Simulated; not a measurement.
# Ir2Gd2Cd2Te6, PBE: a self-consistent calculation at fixed positions

Program: an electronic-structure code (development build), plane waves with its own PAW datasets. The cell is a known structure type with other elements put in, then strained and with its atoms displaced. It was generated, and needn't be a real material.

## Input

Lengths are in Å, energies in eV and positions fractional. Keys for the starting density, mixing and convergence are left out.

```yaml
crystal:
  lattice:
    - [4.130836, 0.057607, 0.000216]
    - [1.958284, -7.591475, -0.025981]
    - [-0.000565, -0.036741, -11.006438]
  atoms:
    - { symbol: Ir, position: [0.755719, 0.502671, 0.759054] }
    - { symbol: Ir, position: [0.283599, 0.485838, 0.24758] }
    - { symbol: Gd, position: [0.974184, 0.004349, 0.50323] }
    - { symbol: Gd, position: [0.991617, 0.008852, 0.999509] }
    - { symbol: Cd, position: [0.45959, 0.069055, 0.752031] }
    - { symbol: Cd, position: [0.512926, 0.936981, 0.244143] }
    - { symbol: Te, position: [0.393772, 0.261709, 0.550713] }
    - { symbol: Te, position: [0.627326, 0.754621, 0.056716] }
    - { symbol: Te, position: [0.64123, 0.749621, 0.454109] }
    - { symbol: Te, position: [0.350109, 0.25169, 0.953714] }
    - { symbol: Te, position: [0.077346, 0.864227, 0.742905] }
    - { symbol: Te, position: [0.951346, 0.121653, 0.239346] }
kpoints:
  mp_grid: { grid: [5, 3, 2], shift: [0.0, 0.0, 0.0] }
magnetization:
  spin_polarized: false
scf:
  occupations: { method: fermi_dirac }
  lower_state_search: "off"
hamiltonian:
  pseudopotentials: { kind: paw }
  xc: pbe
basis:
  ecutwfc: 420
```

## Result

- Free energy: -100902.5555 eV per cell, -8408.5463 eV per atom (its zero depends on the PAW datasets)
- Energy extrapolated to zero smearing: -100901.5695 eV per cell
- Valence electrons: 206
- k-points at the start of the run: 16
- Spin: not polarised

Electrons near each atom are the smooth valence density's integral over a sphere (radii in Å: Ir 1.40, Gd 1.40, Cd 1.40, Te 1.40). The spheres may overlap, only waves up to 11 Å⁻¹ are summed, and the values aren't ionic charges.

| Atom | Electrons |
|---|---|
| Ir 1 | 15.34 |
| Ir 2 | 15.33 |
| Gd 3 | 16.10 |
| Gd 4 | 16.16 |
| Cd 5 | 19.10 |
| Cd 6 | 19.24 |
| Te 7 | 14.17 |
| Te 8 | 14.23 |
| Te 9 | 14.17 |
| Te 10 | 14.21 |
| Te 11 | 14.30 |
| Te 12 | 14.40 |

Long-wave Fourier components of the smooth valence density, as its integral over the cell times exp(-iG·r), in electrons:

| h k l | d, Å | Re | Im |
|---|---|---|---|
| 0 0 1 | 11.006 | 2.26 | -0.10 |
| 0 1 0 | 7.618 | 54.4 | -2.17 |
| 0 1 1 | 6.284 | 11.2 | -3.15 |
| 0 1 -1 | 6.244 | -8.75 | -0.56 |
| 0 0 2 | 5.503 | -16.9 | -5.21 |
| 0 1 2 | 4.475 | 7.27 | -4.92 |
| 0 1 -2 | 4.447 | 5.18 | 3.12 |
| 1 0 0 | 4.014 | -17.4 | -0.77 |
| 1 1 0 | 3.958 | -15.8 | -0.04 |
| 0 2 0 | 3.809 | 23.9 | 1.26 |
| 1 0 -1 | 3.773 | 1.20 | -6.30 |
| 1 0 1 | 3.769 | 1.14 | -0.34 |
| 1 1 1 | 3.727 | -4.51 | -6.65 |
| 1 1 -1 | 3.722 | -0.40 | -4.47 |

This state isn't known to be the ground state.
